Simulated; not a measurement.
# Ti4O6, PBE: a self-consistent calculation at fixed positions

Program: an electronic-structure code (development build), plane waves with its own PAW datasets. The cell is strained, with displaced atoms. It was generated, and needn't be a real material.

## Input

Lengths are in Å, energies in eV and positions fractional. Keys for the starting density, mixing and convergence are left out.

```yaml
crystal:
  lattice:
    - [5.48661273, 0.00300971, 0.00218766]
    - [3.0043848, 4.59518326, -0.00038962]
    - [3.00446929, 1.62461991, 4.28796843]
  atoms:
    - { symbol: Ti, position: [0.10239096, 0.08394462, 0.11369793] }
    - { symbol: Ti, position: [0.39240949, 0.39497892, 0.40619488] }
    - { symbol: Ti, position: [0.90420669, 0.90199236, 0.89352363] }
    - { symbol: Ti, position: [0.58504579, 0.60349829, 0.59582683] }
    - { symbol: O, position: [0.70895896, 0.8061239, 0.23860495] }
    - { symbol: O, position: [0.26021478, 0.68426436, 0.7961919] }
    - { symbol: O, position: [0.80408765, 0.24388408, 0.69595127] }
    - { symbol: O, position: [0.30808209, 0.2058608, 0.74074462] }
    - { symbol: O, position: [0.74548881, 0.30218482, 0.19472983] }
    - { symbol: O, position: [0.20803313, 0.74633395, 0.30403426] }
kpoints:
  mp_grid: { grid: [4, 4, 4], shift: [0.0, 0.0, 0.0] }
magnetization:
  spin_polarized: false
scf:
  occupations: { method: fermi_dirac }
  lower_state_search: "off"
hamiltonian:
  pseudopotentials: { kind: paw }
  xc: pbe
basis:
  ecutwfc: 420
```

## Result

- Free energy: -13389.0652 eV per cell, -1338.9065 eV per atom (its zero depends on the PAW datasets)
- Energy extrapolated to zero smearing: -13389.0337 eV per cell
- Valence electrons: 84
- k-points at the start of the run: 36
- Spin: not polarised

Electrons near each atom are the smooth valence density's integral over a sphere (radii in Å: Ti 1.40, O 0.95). The spheres may overlap, only waves up to 11 Å⁻¹ are summed, and the values aren't ionic charges.

| Atom | Electrons |
|---|---|
| Ti 1 | 14.94 |
| Ti 2 | 15.71 |
| Ti 3 | 15.43 |
| Ti 4 | 15.39 |
| O 5 | 6.31 |
| O 6 | 6.45 |
| O 7 | 6.29 |
| O 8 | 6.34 |
| O 9 | 6.22 |
| O 10 | 6.44 |

Long-wave Fourier components of the smooth valence density, as its integral over the cell times exp(-iG·r), in electrons:

| h k l | d, Å | Re | Im |
|---|---|---|---|
| 1 1 1 | 4.586 | -1.11 | 0.35 |
| 0 1 0 | 4.296 | 0.39 | 0.28 |
| 1 0 0 | 4.292 | -0.75 | -1.25 |
| 0 0 1 | 4.287 | -1.19 | -0.14 |
| 1 0 1 | 3.777 | 19.6 | 0.83 |
| 1 1 0 | 3.776 | 20.8 | 1.61 |
| 0 1 1 | 3.775 | 19.8 | -0.01 |
| 1 2 1 | 2.739 | -28.9 | -1.30 |
| 2 1 1 | 2.737 | -29.2 | 0.10 |
| 1 1 2 | 2.734 | -29.3 | -0.68 |
| 1 -1 0 | 2.610 | 17.8 | 0.89 |
| 0 1 -1 | 2.608 | 17.2 | 1.67 |
| 1 0 -1 | 2.606 | 17.3 | 2.07 |
| 2 2 1 | 2.351 | -0.67 | 1.21 |

This state isn't known to be the ground state.
